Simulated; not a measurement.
# BiKO6Li6, PBE: a self-consistent calculation at fixed positions

Program: an electronic-structure code (development build), plane waves with its own PAW datasets. The cell is strained, with displaced atoms. It was generated, and needn't be a real material.

## Input

Lengths are in Å, energies in eV and positions fractional. Keys for the starting density, mixing and convergence are left out.

```yaml
crystal:
  lattice:
    - [4.185483, 2.399794, 2.384312]
    - [-4.220216, 2.433112, 2.411132]
    - [0.011488, -4.8344, 2.399215]
  atoms:
    - { symbol: Bi, position: [0.989048, 0.98413, 0.001769] }
    - { symbol: K, position: [0.496461, 0.496631, 0.49629] }
    - { symbol: O, position: [0.270717, 0.896578, 0.238586] }
    - { symbol: O, position: [0.270724, 0.292733, 0.923477] }
    - { symbol: O, position: [0.919523, 0.294523, 0.287731] }
    - { symbol: O, position: [0.726272, 0.11939, 0.745316] }
    - { symbol: O, position: [0.095592, 0.718102, 0.712311] }
    - { symbol: O, position: [0.715531, 0.712789, 0.088217] }
    - { symbol: Li, position: [0.630107, 0.349691, 0.006981] }
    - { symbol: Li, position: [0.003532, 0.675221, 0.340561] }
    - { symbol: Li, position: [0.320278, 0.003722, 0.643949] }
    - { symbol: Li, position: [0.355178, 0.657397, 0.994161] }
    - { symbol: Li, position: [0.01177, 0.340424, 0.662785] }
    - { symbol: Li, position: [0.653334, 0.996674, 0.34306] }
kpoints:
  mp_grid: { grid: [4, 4, 4], shift: [0.0, 0.0, 0.0] }
magnetization:
  spin_polarized: false
scf:
  occupations: { method: fermi_dirac }
  lower_state_search: "off"
hamiltonian:
  pseudopotentials: { kind: paw }
  xc: pbe
basis:
  ecutwfc: 420
```

## Result

- Free energy: -18574.9697 eV per cell, -1326.7836 eV per atom (its zero depends on the PAW datasets)
- Energy extrapolated to zero smearing: -18574.9697 eV per cell
- Valence electrons: 78
- k-points at the start of the run: 36
- Spin: not polarised

Electrons near each atom are the smooth valence density's integral over a sphere (radii in Å: Bi 1.40, K 1.40, O 0.95, Li 1.40). The spheres may overlap, only waves up to 11 Å⁻¹ are summed, and the values aren't ionic charges.

| Atom | Electrons |
|---|---|
| Bi 1 | 13.23 |
| K 2 | 7.87 |
| O 3 | 5.77 |
| O 4 | 5.71 |
| O 5 | 5.66 |
| O 6 | 5.68 |
| O 7 | 5.69 |
| O 8 | 5.75 |
| Li 9 | 4.17 |
| Li 10 | 4.03 |
| Li 11 | 3.56 |
| Li 12 | 4.36 |
| Li 13 | 4.09 |
| Li 14 | 3.61 |

Long-wave Fourier components of the smooth valence density, as the integral over the cell of the density times exp(-iG·r), in electrons:

| h k l | d, Å | Re | Im |
|---|---|---|---|
| 0 1 0 | 5.137 | 7.11 | 0.80 |
| 0 0 1 | 5.108 | 11.3 | -0.71 |
| 1 0 0 | 5.091 | 9.73 | -0.52 |
| 0 1 -1 | 4.205 | 5.98 | 1.41 |
| 1 -1 0 | 4.203 | 6.25 | -0.30 |
| 1 0 -1 | 4.176 | 5.38 | 0.02 |
| 1 -1 1 | 3.247 | 13.4 | -0.65 |
| 1 -1 -1 | 3.244 | 14.4 | 0.80 |
| 1 1 -1 | 3.237 | 14.2 | -0.20 |
| 0 1 1 | 3.230 | 13.3 | 0.92 |
| 1 1 0 | 3.222 | 12.7 | 1.08 |
| 1 0 1 | 3.220 | 9.79 | 0.49 |
| 1 -2 0 | 2.578 | -12.9 | -1.92 |
| 0 2 -1 | 2.577 | -12.1 | 2.49 |

This state isn't known to be the ground state.
